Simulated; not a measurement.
# ErPt3, PBE: a self-consistent calculation at fixed positions

Program: an electronic-structure code (development build), plane waves with its own PAW datasets. The cell is a known structure type with other elements put in, at an estimated volume. It was generated, and needn't be a real material.

## Input

Lengths are in Å, energies in eV and positions fractional. Keys for the starting density, mixing and convergence are left out.

```yaml
crystal:
  lattice:
    - [4.058366, 0.0, 0.0]
    - [0.0, 4.058366, 0.0]
    - [0.0, 0.0, 4.058366]
  atoms:
    - { symbol: Er, position: [0.0, 0.0, 0.0] }
    - { symbol: Pt, position: [0.0, 0.5, 0.5] }
    - { symbol: Pt, position: [0.5, 0.0, 0.5] }
    - { symbol: Pt, position: [0.5, 0.5, 0.0] }
kpoints:
  mp_grid: { grid: [5, 5, 5], shift: [0.0, 0.0, 0.0] }
magnetization:
  spin_polarized: false
scf:
  occupations: { method: fermi_dirac, width: 0.0108 }
  lower_state_search: "off"
hamiltonian:
  pseudopotentials: { kind: paw }
  xc: pbe
basis:
  ecutwfc: 420
```

## Result

- Free energy: -49657.8037 eV per cell, -12414.4509 eV per atom (its zero depends on the PAW datasets)
- Energy extrapolated to zero smearing: -49657.7972 eV per cell
- Valence electrons: 76
- k-points at the start of the run: 10
- Spin: not polarised

Electrons near each atom are the smooth valence density's integral over a sphere (radii in Å: Er 1.40, Pt 1.40). The spheres may overlap, only waves up to 11 Å⁻¹ are summed, and the values aren't ionic charges.

| Atom | Electrons |
|---|---|
| Er 1 | 20.32 |
| Pt 2 | 17.03 |
| Pt 3 | 17.03 |
| Pt 4 | 17.03 |

Long-wave Fourier components of the smooth valence density, as its integral over the cell times exp(-iG·r), in electrons:

| h k l | d, Å | Re | Im |
|---|---|---|---|
| 0 0 1 | 4.058 | 3.62 | 0.00 |
| 0 1 0 | 4.058 | 3.62 | 0.00 |
| 1 0 0 | 4.058 | 3.62 | 0.00 |
| 0 1 1 | 2.870 | 3.69 | 0.00 |
| 0 1 -1 | 2.870 | 3.69 | 0.00 |
| 1 0 1 | 2.870 | 3.69 | 0.00 |
| 1 0 -1 | 2.870 | 3.69 | 0.00 |
| 1 1 0 | 2.870 | 3.69 | 0.00 |
| 1 -1 0 | 2.870 | 3.69 | 0.00 |
| 1 1 1 | 2.343 | 36.4 | 0.00 |
| 1 1 -1 | 2.343 | 36.4 | 0.00 |
| 1 -1 1 | 2.343 | 36.4 | 0.00 |
| 1 -1 -1 | 2.343 | 36.4 | 0.00 |
| 0 0 2 | 2.029 | 29.9 | 0.00 |

This state isn't known to be the ground state.
